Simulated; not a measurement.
# Se9, a composed functional: a self-consistent calculation at fixed positions

Program: an electronic-structure code (development build), plane waves with its own PAW datasets. The cell is a slab in vacuum. It was generated, and needn't be a real material.

## Input

Lengths are in Å, energies in eV and positions fractional. Keys for the starting density, mixing and convergence are left out.

```yaml
crystal:
  lattice:
    - [4.946387, 0.0, 0.0]
    - [-0.008082, -4.292448, 0.0]
    - [0.0, 0.0, 26.13207066]
  atoms:
    - { symbol: Se, position: [0.664144, 0.464216, 0.36044816] }
    - { symbol: Se, position: [0.658058, 0.986212, 0.50278168] }
    - { symbol: Se, position: [0.664217, 0.469614, 0.63986242] }
    - { symbol: Se, position: [0.996906, 0.135604, 0.32527082] }
    - { symbol: Se, position: [0.993581, 0.644259, 0.46840856] }
    - { symbol: Se, position: [0.990314, 0.1407, 0.61132761] }
    - { symbol: Se, position: [0.325192, 0.126315, 0.39004506] }
    - { symbol: Se, position: [0.326595, 0.645027, 0.53314576] }
    - { symbol: Se, position: [0.333947, 0.136074, 0.67472918] }
kpoints:
  mp_grid: { grid: [4, 4, 1], shift: [0.0, 0.0, 0.0] }
magnetization:
  spin_polarized: false
scf:
  occupations: { method: fermi_dirac }
  lower_state_search: "off"
hamiltonian:
  pseudopotentials: { kind: paw }
  xc:
    exchange: { pbe: { weight: 1.0, kappa: 0.97, mu: 0.2481 } }
    correlation: lyp
efield:
  axis: 3
  dipole_correction: true
basis:
  ecutwfc: 420
```

## Result

- Free energy: -49373.2899 eV per cell, -5485.9211 eV per atom (its zero depends on the PAW datasets)
- Energy extrapolated to zero smearing: -49373.2895 eV per cell
- Valence electrons: 144
- k-points at the start of the run: 10
- Spin: not polarised

Electrons near each atom are the smooth valence density's integral over a sphere (radii in Å: Se 1.40). The spheres may overlap, only waves up to 11 Å⁻¹ are summed, and the values aren't ionic charges.

| Atom | Electrons |
|---|---|
| Se 1 | 15.01 |
| Se 2 | 15.01 |
| Se 3 | 15.07 |
| Se 4 | 15.01 |
| Se 5 | 15.01 |
| Se 6 | 15.07 |
| Se 7 | 15.01 |
| Se 8 | 15.04 |
| Se 9 | 15.00 |

Long-wave Fourier components of the smooth valence density, as its integral over the cell times exp(-iG·r), in electrons:

| h k l | d, Å | Re | Im |
|---|---|---|---|
| 0 0 1 | 26.132 | -106 | 0.56 |
| 0 0 2 | 13.066 | 25.8 | -0.86 |
| 0 0 3 | 8.711 | 31.3 | 0.88 |
| 0 0 4 | 6.533 | -28.9 | -0.83 |
| 0 0 5 | 5.226 | -12.8 | 0.95 |
| 1 0 0 | 4.946 | 0.05 | 0.42 |
| 1 0 1 | 4.860 | 5.29 | -10.7 |
| 1 0 -1 | 4.860 | -4.32 | 8.45 |
| 1 0 2 | 4.626 | -2.56 | 6.24 |
| 1 0 -2 | 4.626 | 0.84 | -3.89 |
| 0 0 6 | 4.355 | 46.9 | -1.35 |
| 1 0 3 | 4.301 | -6.41 | 9.66 |
| 1 0 -3 | 4.301 | 5.63 | -6.66 |
| 0 1 0 | 4.292 | 5.83 | -22.5 |

This state isn't known to be the ground state.
